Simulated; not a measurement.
# YbV, PBE: a self-consistent calculation at fixed positions

Program: an electronic-structure code (development build), plane waves with its own PAW datasets. The cell is a known structure type with other elements put in, at an estimated volume. It was generated, and needn't be a real material.

## Input

Lengths are in Å, energies in eV and positions fractional. Keys for the starting density, mixing and convergence are left out.

```yaml
crystal:
  lattice:
    - [0.0, 2.57362035, 2.57362035]
    - [2.57362035, 0.0, 2.57362035]
    - [2.57362035, 2.57362035, 0.0]
  atoms:
    - { symbol: Yb, position: [0.0, 0.0, 0.0], spin: 1, spin_axis: [1.0, 0.0, 0.0] }
    - { symbol: V, position: [0.5, 0.5, 0.5], spin: 2, spin_axis: [1.0, 0.0, 0.0] }
kpoints:
  mp_grid: { grid: [6, 6, 6], shift: [0.0, 0.0, 0.0] }
magnetization:
  noncollinear: true
  spin_orbit: false
  spin_spiral: { q: [0.0, 0.0, 0.5] }
scf:
  occupations: { method: methfessel_paxton, width: 0.2054 }
hamiltonian:
  pseudopotentials: { kind: paw }
  xc: pbe
basis:
  ecutwfc: 420
```

## Result

- Free energy: -16704.2150 eV per cell, -8352.1075 eV per atom (its zero depends on the PAW datasets)
- Energy extrapolated to zero smearing: -16704.2159 eV per cell
- Valence electrons: 37
- k-points at the start of the run: 32
- Spin: spinor wavefunctions

Electrons near each atom are the smooth valence density's integral over a sphere (radii in Å: Yb 1.40, V 1.40). The spheres may overlap, only waves up to 11 Å⁻¹ are summed, and the values aren't ionic charges. The spin moments are the program's own, under a smooth weight round each atom that overlaps its neighbours', so an atom can show some of a neighbour's spin and they needn't add up to the total. Each is in the spiral's frame at its atom.

| Atom | Electrons | Spin moment (x, y, z), μB |
|---|---|---|
| Yb 1 | 22.66 | 0.00, 0.00, 0.00 |
| V 2 | 12.50 | 1.62, 0.00, 0.00 |

Long-wave Fourier components of the smooth valence density, as its integral over the cell times exp(-iG·r), in electrons:

| h k l | d, Å | Re | Im |
|---|---|---|---|
| 0 0 1 | 2.972 | 8.00 | 0.00 |
| 0 1 0 | 2.972 | 8.01 | 0.00 |
| 1 0 0 | 2.972 | 8.01 | 0.00 |
| 1 1 1 | 2.972 | 8.01 | 0.00 |
| 0 1 1 | 2.574 | 22.2 | 0.00 |
| 1 0 1 | 2.574 | 22.2 | 0.00 |
| 1 1 0 | 2.574 | 22.2 | 0.00 |
| 0 1 -1 | 1.820 | 15.7 | 0.00 |
| 1 0 -1 | 1.820 | 15.7 | 0.00 |
| 1 1 2 | 1.820 | 15.7 | 0.00 |
| 1 2 1 | 1.820 | 15.7 | 0.00 |
| 1 -1 0 | 1.820 | 15.7 | 0.00 |
| 2 1 1 | 1.820 | 15.7 | 0.00 |
| 0 1 2 | 1.552 | 4.34 | 0.00 |

This state isn't known to be the ground state.
